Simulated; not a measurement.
# Ge2Cd2Ba, PBE: a self-consistent calculation at fixed positions

Program: an electronic-structure code (development build), plane waves with its own PAW datasets. The cell is strained, with displaced atoms. It was generated, and needn't be a real material.

## Input

Lengths are in Å, energies in eV and positions fractional. Keys for the starting density, mixing and convergence are left out.

```yaml
crystal:
  lattice:
    - [-0.01222, 4.768929, 0.00405]
    - [4.797823, -0.01222, -0.021442]
    - [2.419019, 2.373403, -5.867047]
  atoms:
    - { symbol: Ge, position: [0.41649, 0.336574, 0.228063] }
    - { symbol: Ge, position: [0.597354, 0.605167, 0.785488] }
    - { symbol: Cd, position: [0.773518, 0.244376, 0.494739] }
    - { symbol: Cd, position: [0.24216, 0.750227, 0.494843] }
    - { symbol: Ba, position: [0.999633, 0.000703, 0.993165] }
kpoints:
  mp_grid: { grid: [4, 4, 3], shift: [0.5, 0.5, 0.0] }
magnetization:
  spin_polarized: false
scf:
  occupations: { method: fermi_dirac }
  lower_state_search: "off"
hamiltonian:
  pseudopotentials: { kind: paw }
  xc: pbe
basis:
  ecutwfc: 420
```

## Result

- Free energy: -31050.1927 eV per cell, -6210.0385 eV per atom (its zero depends on the PAW datasets)
- Energy extrapolated to zero smearing: -31050.1671 eV per cell
- Valence electrons: 78
- k-points at the start of the run: 24
- Spin: not polarised

Electrons near each atom are the smooth valence density's integral over a sphere (radii in Å: Ge 1.40, Cd 1.40, Ba 1.40). The spheres may overlap, only waves up to 11 Å⁻¹ are summed, and the values aren't ionic charges.

| Atom | Electrons |
|---|---|
| Ge 1 | 12.88 |
| Ge 2 | 12.82 |
| Cd 3 | 18.68 |
| Cd 4 | 18.72 |
| Ba 5 | 7.37 |

Long-wave Fourier components of the smooth valence density, as its integral over the cell times exp(-iG·r), in electrons:

| h k l | d, Å | Re | Im |
|---|---|---|---|
| 0 0 1 | 5.858 | -23.9 | -1.03 |
| 0 1 1 | 4.454 | -14.5 | -2.59 |
| 0 1 0 | 4.426 | -8.79 | -2.82 |
| 1 0 0 | 4.420 | -10.5 | 0.71 |
| 1 0 1 | 4.414 | -13.2 | 1.67 |
| 1 -1 0 | 3.391 | -5.29 | -2.52 |
| 1 1 1 | 3.374 | -4.33 | 2.15 |
| 0 1 2 | 3.042 | 11.0 | 1.01 |
| 1 0 -1 | 3.024 | 8.17 | 0.07 |
| 1 0 2 | 3.019 | 17.7 | -1.15 |
| 0 1 -1 | 3.016 | 14.6 | 2.53 |
| 1 -1 -1 | 2.944 | 37.8 | -4.27 |
| 1 1 2 | 2.930 | 33.4 | 1.34 |
| 0 0 2 | 2.929 | 11.7 | 3.54 |

This state isn't known to be the ground state.
